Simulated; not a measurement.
# Al8Cu4Mg4, PBE: a self-consistent calculation at fixed positions

Program: an electronic-structure code (development build), plane waves with its own PAW datasets. The cell is a slab in vacuum. It was generated, and needn't be a real material.

## Input

Lengths are in Å, energies in eV and positions fractional. Keys for the starting density, mixing and convergence are left out.

```yaml
crystal:
  lattice:
    - [5.090117, 0.0, 0.0]
    - [1.564968, -3.688496, 0.0]
    - [0.0, 0.0, 27.086945]
  atoms:
    - { symbol: Al, position: [0.262672, 0.373515, 0.203396] }
    - { symbol: Al, position: [0.238511, 0.424812, 0.467506] }
    - { symbol: Al, position: [0.682616, 0.6126, 0.08085] }
    - { symbol: Al, position: [0.689493, 0.643579, 0.343884] }
    - { symbol: Al, position: [0.693737, 0.598801, 0.244565] }
    - { symbol: Al, position: [0.697692, 0.69373, 0.495382] }
    - { symbol: Al, position: [0.273968, 0.359796, 0.103853] }
    - { symbol: Al, position: [0.272726, 0.406882, 0.364513] }
    - { symbol: Cu, position: [0.43484, 0.749108, 0.156459] }
    - { symbol: Cu, position: [0.406452, 0.797714, 0.420425] }
    - { symbol: Cu, position: [0.562021, 0.270398, 0.021683] }
    - { symbol: Cu, position: [0.509795, 0.298883, 0.279977] }
    - { symbol: Mg, position: [0.839012, 0.15805, 0.160925] }
    - { symbol: Mg, position: [0.837288, 0.132365, 0.413185] }
    - { symbol: Mg, position: [0.14109, 0.889779, 0.017905] }
    - { symbol: Mg, position: [0.108237, 0.93665, 0.288614] }
kpoints:
  mp_grid: { grid: [4, 5, 1], shift: [0.5, 0.5, 0.0] }
magnetization:
  spin_polarized: false
scf:
  occupations: { method: fermi_dirac }
  lower_state_search: "off"
hamiltonian:
  pseudopotentials: { kind: paw }
  xc: pbe
basis:
  ecutwfc: 420
```

## Result

- Free energy: -38493.5674 eV per cell, -2405.8480 eV per atom (its zero depends on the PAW datasets)
- Energy extrapolated to zero smearing: -38493.4565 eV per cell
- Valence electrons: 140
- k-points at the start of the run: 10
- Spin: not polarised

Electrons near each atom are the smooth valence density's integral over a sphere (radii in Å: Al 1.40, Cu 1.40, Mg 1.40). The spheres may overlap, only waves up to 11 Å⁻¹ are summed, and the values aren't ionic charges.

| Atom | Electrons |
|---|---|
| Al 1 | 2.22 |
| Al 2 | 2.03 |
| Al 3 | 2.14 |
| Al 4 | 2.20 |
| Al 5 | 2.48 |
| Al 6 | 1.86 |
| Al 7 | 2.13 |
| Al 8 | 2.20 |
| Cu 9 | 18.88 |
| Cu 10 | 18.87 |
| Cu 11 | 18.41 |
| Cu 12 | 18.97 |
| Mg 13 | 9.04 |
| Mg 14 | 9.01 |
| Mg 15 | 8.83 |
| Mg 16 | 8.97 |

Long-wave Fourier components of the smooth valence density, as its integral over the cell times exp(-iG·r), in electrons:

| h k l | d, Å | Re | Im |
|---|---|---|---|
| 0 0 1 | 27.087 | 9.81 | -84.6 |
| 0 0 2 | 13.543 | 5.63 | 2.37 |
| 0 0 3 | 9.029 | 10.8 | -24.5 |
| 0 0 4 | 6.772 | 10.9 | 9.59 |
| 0 0 5 | 5.417 | 23.5 | -18.8 |
| 1 0 0 | 4.686 | -44.1 | -6.51 |
| 1 0 1 | 4.617 | -11.1 | 30.2 |
| 1 0 -1 | 4.617 | -1.50 | -23.9 |
| 0 0 6 | 4.514 | 8.68 | 14.2 |
| 1 0 2 | 4.428 | 2.29 | 3.46 |
| 1 0 -2 | 4.428 | -5.06 | -1.11 |
| 1 0 3 | 4.159 | -2.97 | 6.57 |
| 1 0 -3 | 4.159 | -1.26 | -8.26 |
| 0 0 7 | 3.870 | 72.5 | -19.3 |

This state isn't known to be the ground state.
